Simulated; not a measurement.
# Sr2Mn2Al2, ωPBEh: a self-consistent calculation at fixed positions

Program: an electronic-structure code (development build), plane waves with its own PAW datasets. The cell is a known structure type with other elements put in, at an estimated volume. It was generated, and needn't be a real material.

## Input

Lengths are in Å, energies in eV and positions fractional. Keys for the starting density, mixing and convergence are left out.

```yaml
crystal:
  lattice:
    - [4.37653, 0.0, 0.0]
    - [0.0, 4.37653, 0.0]
    - [0.0, 0.0, 7.481299]
  atoms:
    - { symbol: Sr, position: [0.0, 0.5, 0.168] }
    - { symbol: Sr, position: [0.5, 0.0, 0.832] }
    - { symbol: Mn, position: [0.0, 0.0, 0.0] }
    - { symbol: Mn, position: [0.5, 0.5, 0.0] }
    - { symbol: Al, position: [0.0, 0.5, 0.708] }
    - { symbol: Al, position: [0.5, 0.0, 0.292] }
kpoints:
  mp_grid: { grid: [3, 3, 1], shift: [0, 0, 0] }
magnetization:
  spin_polarized: false
scf:
  occupations: { method: fermi_dirac, width: 0.0223 }
hamiltonian:
  pseudopotentials: { kind: paw }
  xc: wpbeh
basis:
  ecutwfc: 420
```

## Result

The hybrid ran on the mesh above. Its free energy and density were then corrected to a 4×4×3 mesh, by adding the change that a PBE run showed between the two meshes.

- Free energy: -15952.7355 eV per cell, -2658.7893 eV per atom (its zero depends on the PAW datasets)
- Valence electrons: 56
- k-points at the start of the run: 3
- Spin: not polarised

Electrons near each atom are the smooth valence density's integral over a sphere (radii in Å: Sr 1.40, Mn 1.40, Al 1.40). The spheres may overlap, only waves up to 11 Å⁻¹ are summed, and the values aren't ionic charges.

| Atom | Electrons |
|---|---|
| Sr 1 | 8.51 |
| Sr 2 | 8.51 |
| Mn 3 | 14.64 |
| Mn 4 | 14.64 |
| Al 5 | 1.75 |
| Al 6 | 1.75 |

Long-wave Fourier components of the smooth valence density, as its integral over the cell times exp(-iG·r), in electrons:

| h k l | d, Å | Re | Im |
|---|---|---|---|
| 0 0 1 | 7.481 | 35.4 | 0.00 |
| 0 1 1 | 3.778 | 0.00 | 8.24 |
| 0 1 -1 | 3.778 | 0.00 | -8.24 |
| 1 0 1 | 3.778 | 0.00 | -8.24 |
| 1 0 -1 | 3.778 | 0.00 | 8.24 |
| 0 0 2 | 3.741 | 15.9 | 0.00 |
| 1 1 0 | 3.095 | 10.7 | 0.00 |
| 1 -1 0 | 3.095 | 10.7 | 0.00 |
| 1 1 1 | 2.860 | 16.1 | 0.00 |
| 1 1 -1 | 2.860 | 16.1 | 0.00 |
| 1 -1 1 | 2.860 | 16.1 | 0.00 |
| 1 -1 -1 | 2.860 | 16.1 | 0.00 |
| 0 1 2 | 2.844 | 0.00 | 7.61 |
| 0 1 -2 | 2.844 | 0.00 | -7.61 |

A later search on this cell and these settings reached a state 164 meV per atom lower, so the state above isn't the ground state.
